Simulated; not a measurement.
# Ti2Ir2, PBE: a self-consistent calculation at fixed positions

Program: an electronic-structure code (development build), plane waves with its own PAW datasets. The cell is disordered. It was generated, and needn't be a real material.

## Input

Lengths are in Å, energies in eV and positions fractional. Keys for the starting density, mixing and convergence are left out.

```yaml
crystal:
  lattice:
    - [4.335115, -0.139388, 0.321439]
    - [0.224859, 3.82515, 0.088503]
    - [-0.36108, -0.749011, 3.852311]
  atoms:
    - { symbol: Ti, position: [0.342003, 0.226895, 0.520257] }
    - { symbol: Ti, position: [0.915957, 0.187001, 0.020571] }
    - { symbol: Ir, position: [0.744961, 0.703811, 0.525784] }
    - { symbol: Ir, position: [0.333313, 0.654215, 0.088402] }
kpoints:
  mp_grid: { grid: [4, 5, 5], shift: [0.0, 0.0, 0.0] }
magnetization:
  spin_polarized: false
scf:
  occupations: { method: fermi_dirac }
  lower_state_search: "off"
hamiltonian:
  pseudopotentials: { kind: paw }
  xc: pbe
basis:
  ecutwfc: 420
```

## Result

- Free energy: -28871.2155 eV per cell, -7217.8039 eV per atom (its zero depends on the PAW datasets)
- Energy extrapolated to zero smearing: -28871.1357 eV per cell
- Valence electrons: 58
- k-points at the start of the run: 51
- Spin: not polarised

Electrons near each atom are the smooth valence density's integral over a sphere (radii in Å: Ti 1.40, Ir 1.40). The spheres may overlap, only waves up to 11 Å⁻¹ are summed, and the values aren't ionic charges.

| Atom | Electrons |
|---|---|
| Ti 1 | 11.30 |
| Ti 2 | 11.08 |
| Ir 3 | 16.12 |
| Ir 4 | 16.21 |

Long-wave Fourier components of the smooth valence density, as the integral over the cell of the density times exp(-iG·r), in electrons:

| h k l | d, Å | Re | Im |
|---|---|---|---|
| 1 0 0 | 4.347 | -4.01 | -1.36 |
| 0 0 1 | 3.882 | -1.70 | -4.49 |
| 0 1 0 | 3.774 | -5.73 | 5.03 |
| 0 1 -1 | 2.974 | -3.03 | -4.21 |
| 1 0 -1 | 2.908 | 11.0 | -8.40 |
| 1 1 0 | 2.888 | -0.35 | -3.49 |
| 1 0 1 | 2.884 | 1.44 | -5.94 |
| 1 -1 0 | 2.813 | 9.28 | 8.30 |
| 0 1 1 | 2.499 | 2.14 | 0.27 |
| 1 1 -1 | 2.486 | 24.7 | 3.51 |
| 1 -1 1 | 2.424 | -10.1 | 21.3 |
| 1 1 1 | 2.178 | 20.4 | -8.46 |
| 2 0 0 | 2.174 | -9.38 | 14.7 |
| 1 -1 -1 | 2.155 | -17.5 | 12.1 |

This state isn't known to be the ground state.
